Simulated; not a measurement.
# RbZn4As3, LDA: a self-consistent calculation at fixed positions

Program: an electronic-structure code (development build), plane waves with its own PAW datasets. The cell is a known structure type with other elements put in, at an estimated volume. It was generated, and needn't be a real material.

## Input

Lengths are in Å, energies in eV and positions fractional. Keys for the starting density, mixing and convergence are left out.

```yaml
crystal:
  lattice:
    - [4.213194, 0.0, 0.0]
    - [0.0, 4.213194, 0.0]
    - [0.0, 0.0, 10.65775]
  atoms:
    - { symbol: Rb, position: [0.0, 0.0, 0.5] }
    - { symbol: Zn, position: [0.0, 0.5, 0.15487] }
    - { symbol: Zn, position: [0.5, 0.0, 0.15487] }
    - { symbol: Zn, position: [0.0, 0.5, 0.84513] }
    - { symbol: Zn, position: [0.5, 0.0, 0.84513] }
    - { symbol: As, position: [0.5, 0.5, 0.28373] }
    - { symbol: As, position: [0.5, 0.5, 0.71627] }
    - { symbol: As, position: [0.0, 0.0, 0.0] }
kpoints:
  mp_grid: { grid: [4, 4, 2], shift: [0.0, 0.0, 0.0] }
magnetization:
  spin_polarized: false
scf:
  occupations: { method: fermi_dirac, width: 0.0261 }
  lower_state_search: "off"
hamiltonian:
  pseudopotentials: { kind: paw }
  xc: lda
basis:
  ecutwfc: 420
```

## Result

- Free energy: -30478.3711 eV per cell, -3809.7964 eV per atom (its zero depends on the PAW datasets)
- Energy extrapolated to zero smearing: -30478.3688 eV per cell
- Valence electrons: 102
- k-points at the start of the run: 12
- Spin: not polarised

Electrons near each atom are the smooth valence density's integral over a sphere (radii in Å: Rb 1.40, Zn 1.40, As 1.40). The spheres may overlap, only waves up to 11 Å⁻¹ are summed, and the values aren't ionic charges.

| Atom | Electrons |
|---|---|
| Rb 1 | 7.49 |
| Zn 2 | 11.25 |
| Zn 3 | 11.25 |
| Zn 4 | 11.25 |
| Zn 5 | 11.25 |
| As 6 | 14.17 |
| As 7 | 14.17 |
| As 8 | 14.21 |

Long-wave Fourier components of the smooth valence density, as its integral over the cell times exp(-iG·r), in electrons:

| h k l | d, Å | Re | Im |
|---|---|---|---|
| 0 0 1 | 10.658 | 26.2 | 0.00 |
| 0 0 2 | 5.329 | -19.5 | 0.00 |
| 0 1 0 | 4.213 | -6.44 | 0.00 |
| 1 0 0 | 4.213 | -6.44 | 0.00 |
| 0 1 1 | 3.918 | 11.2 | 0.00 |
| 0 1 -1 | 3.918 | 11.2 | 0.00 |
| 1 0 1 | 3.918 | 11.2 | 0.00 |
| 1 0 -1 | 3.918 | 11.2 | 0.00 |
| 0 0 3 | 3.553 | -16.3 | 0.00 |
| 0 1 2 | 3.305 | 34.9 | 0.00 |
| 0 1 -2 | 3.305 | 34.9 | 0.00 |
| 1 0 2 | 3.305 | 34.9 | 0.00 |
| 1 0 -2 | 3.305 | 34.9 | 0.00 |
| 1 1 0 | 2.979 | 0.76 | 0.00 |

This state isn't known to be the ground state.
